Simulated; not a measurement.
# Sr4Fe2F2O6, r2SCAN: a self-consistent calculation at fixed positions

Program: an electronic-structure code (development build), plane waves with its own PAW datasets. The cell is strained, with displaced atoms. It was generated, and needn't be a real material.

## Input

Lengths are in Å, energies in eV and positions fractional. Keys for the starting density, mixing and convergence are left out.

```yaml
crystal:
  lattice:
    - [3.729227, -0.002432, 0.017882]
    - [-0.002432, 3.840576, 0.001198]
    - [0.060932, 0.00408, 12.89675]
  atoms:
    - { symbol: Sr, position: [0.217728, 0.276149, 0.128885] }
    - { symbol: Sr, position: [0.74864, 0.784857, 0.875311] }
    - { symbol: Sr, position: [0.215948, 0.215123, 0.385396] }
    - { symbol: Sr, position: [0.704333, 0.732133, 0.634159] }
    - { symbol: Fe, position: [0.723399, 0.741555, 0.273797] }
    - { symbol: Fe, position: [0.177916, 0.241591, 0.735211] }
    - { symbol: F, position: [0.783403, 0.728465, 0.069469] }
    - { symbol: F, position: [0.257582, 0.220625, 0.921798] }
    - { symbol: O, position: [0.233666, 0.750747, 0.251057] }
    - { symbol: O, position: [0.795983, 0.309856, 0.249278] }
    - { symbol: O, position: [0.74899, 0.225908, 0.759219] }
    - { symbol: O, position: [0.2509, 0.783169, 0.766916] }
    - { symbol: O, position: [0.709552, 0.75985, 0.426686] }
    - { symbol: O, position: [0.301408, 0.255784, 0.572451] }
kpoints:
  mp_grid: { grid: [5, 5, 2], shift: [0.5, 0.5, 0.0] }
magnetization:
  spin_polarized: false
scf:
  occupations: { method: fermi_dirac }
  lower_state_search: "off"
hamiltonian:
  pseudopotentials: { kind: paw }
  xc: r2scan
basis:
  ecutwfc: 500
```

## Result

- Free energy: -28234.7207 eV per cell, -2016.7658 eV per atom (its zero depends on the PAW datasets)
- Energy extrapolated to zero smearing: -28234.5531 eV per cell
- Valence electrons: 122
- k-points at the start of the run: 26
- Spin: not polarised

Electrons near each atom are the smooth valence density's integral over a sphere (radii in Å: Sr 1.40, Fe 1.40, F 0.96, O 0.95). The spheres may overlap, only waves up to 11 Å⁻¹ are summed, and the values aren't ionic charges.

| Atom | Electrons |
|---|---|
| Sr 1 | 8.20 |
| Sr 2 | 8.28 |
| Sr 3 | 8.18 |
| Sr 4 | 8.19 |
| Fe 5 | 16.93 |
| Fe 6 | 17.03 |
| F 7 | 6.73 |
| F 8 | 6.73 |
| O 9 | 5.80 |
| O 10 | 5.86 |
| O 11 | 5.93 |
| O 12 | 5.82 |
| O 13 | 5.60 |
| O 14 | 5.58 |

Long-wave Fourier components of the smooth valence density, as its integral over the cell times exp(-iG·r), in electrons:

| h k l | d, Å | Re | Im |
|---|---|---|---|
| 0 0 1 | 12.896 | -1.39 | 1.03 |
| 0 0 2 | 6.448 | -36.2 | 4.00 |
| 0 0 3 | 4.299 | 6.37 | -1.53 |
| 0 1 0 | 3.841 | 1.36 | 0.41 |
| 1 0 0 | 3.729 | 4.11 | 0.80 |
| 0 1 1 | 3.682 | 18.8 | 6.07 |
| 0 1 -1 | 3.680 | -18.8 | -5.62 |
| 1 0 1 | 3.591 | 20.9 | 1.53 |
| 1 0 -1 | 3.573 | -12.6 | -2.03 |
| 0 1 2 | 3.301 | -4.44 | 5.16 |
| 0 1 -2 | 3.299 | 5.32 | -5.96 |
| 1 0 2 | 3.241 | -9.11 | -2.12 |
| 0 0 4 | 3.224 | 13.4 | -2.78 |
| 1 0 -2 | 3.215 | -2.43 | -0.02 |

This state isn't known to be the ground state.
